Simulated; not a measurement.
# PtHgPdCd4Sb3, PBE: a self-consistent calculation at fixed positions

Program: an electronic-structure code (development build), plane waves with its own PAW datasets. The cell is a stack of two films. It was generated, and needn't be a real material.

## Input

Lengths are in Å, energies in eV and positions fractional. Keys for the starting density, mixing and convergence are left out.

```yaml
crystal:
  lattice:
    - [4.053157, 0.079313, 0.030157]
    - [-1.944861, 3.969968, 0.0765]
    - [0.127616, 0.376128, 16.072058]
  atoms:
    - { symbol: Pt, position: [0.771695, 0.127937, 0.117483] }
    - { symbol: Hg, position: [0.013557, 0.715221, 0.033147] }
    - { symbol: Pd, position: [0.866326, 0.283343, 0.256162] }
    - { symbol: Cd, position: [0.182831, 0.934937, 0.861972] }
    - { symbol: Cd, position: [0.188874, 0.952033, 0.448517] }
    - { symbol: Cd, position: [0.489995, 0.592022, 0.573326] }
    - { symbol: Cd, position: [0.850895, 0.284309, 0.727974] }
    - { symbol: Sb, position: [0.529623, 0.583633, 0.399943] }
    - { symbol: Sb, position: [0.839381, 0.246581, 0.906479] }
    - { symbol: Sb, position: [0.118301, 0.904942, 0.647911] }
kpoints:
  mp_grid: { grid: [5, 5, 2], shift: [0.5, 0.0, 0.0] }
magnetization:
  spin_polarized: false
scf:
  occupations: { method: fermi_dirac }
  lower_state_search: "off"
hamiltonian:
  pseudopotentials: { kind: paw }
  xc: pbe
basis:
  ecutwfc: 420
```

## Result

- Free energy: -85774.5711 eV per cell, -8577.4571 eV per atom (its zero depends on the PAW datasets)
- Energy extrapolated to zero smearing: -85774.4728 eV per cell
- Valence electrons: 181
- k-points at the start of the run: 26
- Spin: not polarised

Electrons near each atom are the smooth valence density's integral over a sphere (radii in Å: Pt 1.40, Hg 1.40, Pd 1.40, Cd 1.40, Sb 1.40). The spheres may overlap, only waves up to 11 Å⁻¹ are summed, and the values aren't ionic charges.

| Atom | Electrons |
|---|---|
| Pt 1 | 16.86 |
| Hg 2 | 18.59 |
| Pd 3 | 17.08 |
| Cd 4 | 19.05 |
| Cd 5 | 18.95 |
| Cd 6 | 18.90 |
| Cd 7 | 18.83 |
| Sb 8 | 13.24 |
| Sb 9 | 13.35 |
| Sb 10 | 13.32 |

Long-wave Fourier components of the smooth valence density, as its integral over the cell times exp(-iG·r), in electrons:

| h k l | d, Å | Re | Im |
|---|---|---|---|
| 0 0 1 | 16.058 | -3.07 | 14.5 |
| 0 0 2 | 8.029 | 12.5 | -0.60 |
| 0 0 3 | 5.353 | -1.48 | -6.26 |
| 0 0 4 | 4.014 | -16.3 | 7.40 |
| 0 1 0 | 4.004 | 15.9 | -3.69 |
| 0 1 1 | 3.928 | 8.81 | -8.02 |
| 0 1 -1 | 3.844 | 17.8 | -22.0 |
| 1 0 0 | 3.673 | 33.6 | 8.31 |
| 0 1 2 | 3.651 | 1.98 | 51.7 |
| 1 0 1 | 3.607 | 47.9 | 27.9 |
| 1 -1 0 | 3.558 | -20.0 | -12.9 |
| 1 0 -1 | 3.555 | 19.4 | 13.7 |
| 0 1 -2 | 3.519 | -1.26 | 32.6 |
| 1 -1 -1 | 3.480 | -48.3 | -3.31 |

This state isn't known to be the ground state.
